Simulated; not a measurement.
# O6Cu3LuBa2, PBE: a self-consistent calculation at fixed positions

Program: an electronic-structure code (development build), plane waves with its own PAW datasets. The cell is strained, with displaced atoms. It was generated, and needn't be a real material.

## Input

Lengths are in Å, energies in eV and positions fractional. Keys for the starting density, mixing and convergence are left out.

```yaml
crystal:
  lattice:
    - [3.700139, 0.003403, 0.00839]
    - [0.003403, 3.723203, -0.001684]
    - [0.025872, -0.005193, 11.531264]
  atoms:
    - { symbol: O, position: [0.003577, 0.988075, 0.155861] }
    - { symbol: O, position: [0.979355, 0.980611, 0.846075] }
    - { symbol: Cu, position: [0.974506, 0.008469, 0.362315] }
    - { symbol: Cu, position: [0.999876, 0.030503, 0.640775] }
    - { symbol: Lu, position: [0.490064, 0.483762, 0.507757] }
    - { symbol: Ba, position: [0.486577, 0.492384, 0.196371] }
    - { symbol: Ba, position: [0.496014, 0.479637, 0.810081] }
    - { symbol: Cu, position: [0.974086, 0.007264, 0.996771] }
    - { symbol: O, position: [0.030765, 0.474291, 0.380274] }
    - { symbol: O, position: [0.51118, 0.021036, 0.381636] }
    - { symbol: O, position: [0.003494, 0.505062, 0.611358] }
    - { symbol: O, position: [0.480139, 0.999328, 0.615198] }
kpoints:
  mp_grid: { grid: [5, 5, 2], shift: [0.0, 0.5, 0.5] }
magnetization:
  spin_polarized: false
scf:
  occupations: { method: fermi_dirac }
  lower_state_search: "off"
hamiltonian:
  pseudopotentials: { kind: paw }
  xc: pbe
basis:
  ecutwfc: 420
```

## Result

- Free energy: -49917.3245 eV per cell, -4159.7770 eV per atom (its zero depends on the PAW datasets)
- Energy extrapolated to zero smearing: -49917.2966 eV per cell
- Valence electrons: 138
- k-points at the start of the run: 25
- Spin: not polarised

Electrons near each atom are the smooth valence density's integral over a sphere (radii in Å: O 0.95, Cu 1.40, Lu 1.40, Ba 1.40). The spheres may overlap, only waves up to 11 Å⁻¹ are summed, and the values aren't ionic charges.

| Atom | Electrons |
|---|---|
| O 1 | 5.66 |
| O 2 | 5.72 |
| Cu 3 | 19.97 |
| Cu 4 | 19.79 |
| Lu 5 | 23.28 |
| Ba 6 | 7.46 |
| Ba 7 | 7.44 |
| Cu 8 | 19.32 |
| O 9 | 5.78 |
| O 10 | 5.80 |
| O 11 | 5.81 |
| O 12 | 5.80 |

Long-wave Fourier components of the smooth valence density, as its integral over the cell times exp(-iG·r), in electrons:

| h k l | d, Å | Re | Im |
|---|---|---|---|
| 0 0 1 | 11.531 | -33.9 | 1.26 |
| 0 0 2 | 5.766 | 20.6 | -0.77 |
| 0 0 3 | 3.844 | 17.1 | 4.37 |
| 0 1 0 | 3.723 | 28.3 | -7.67 |
| 1 0 0 | 3.700 | 28.1 | 2.55 |
| 0 1 -1 | 3.544 | 16.2 | 5.21 |
| 0 1 1 | 3.542 | 17.9 | 4.37 |
| 1 0 1 | 3.528 | 17.8 | 2.91 |
| 1 0 -1 | 3.519 | 15.7 | 3.48 |
| 0 1 -2 | 3.129 | -5.20 | -4.14 |
| 0 1 2 | 3.126 | -6.41 | 0.72 |
| 1 0 2 | 3.120 | -9.20 | 2.86 |
| 1 0 -2 | 3.108 | -2.39 | -0.94 |
| 0 0 4 | 2.883 | -18.5 | -2.20 |

This state isn't known to be the ground state.
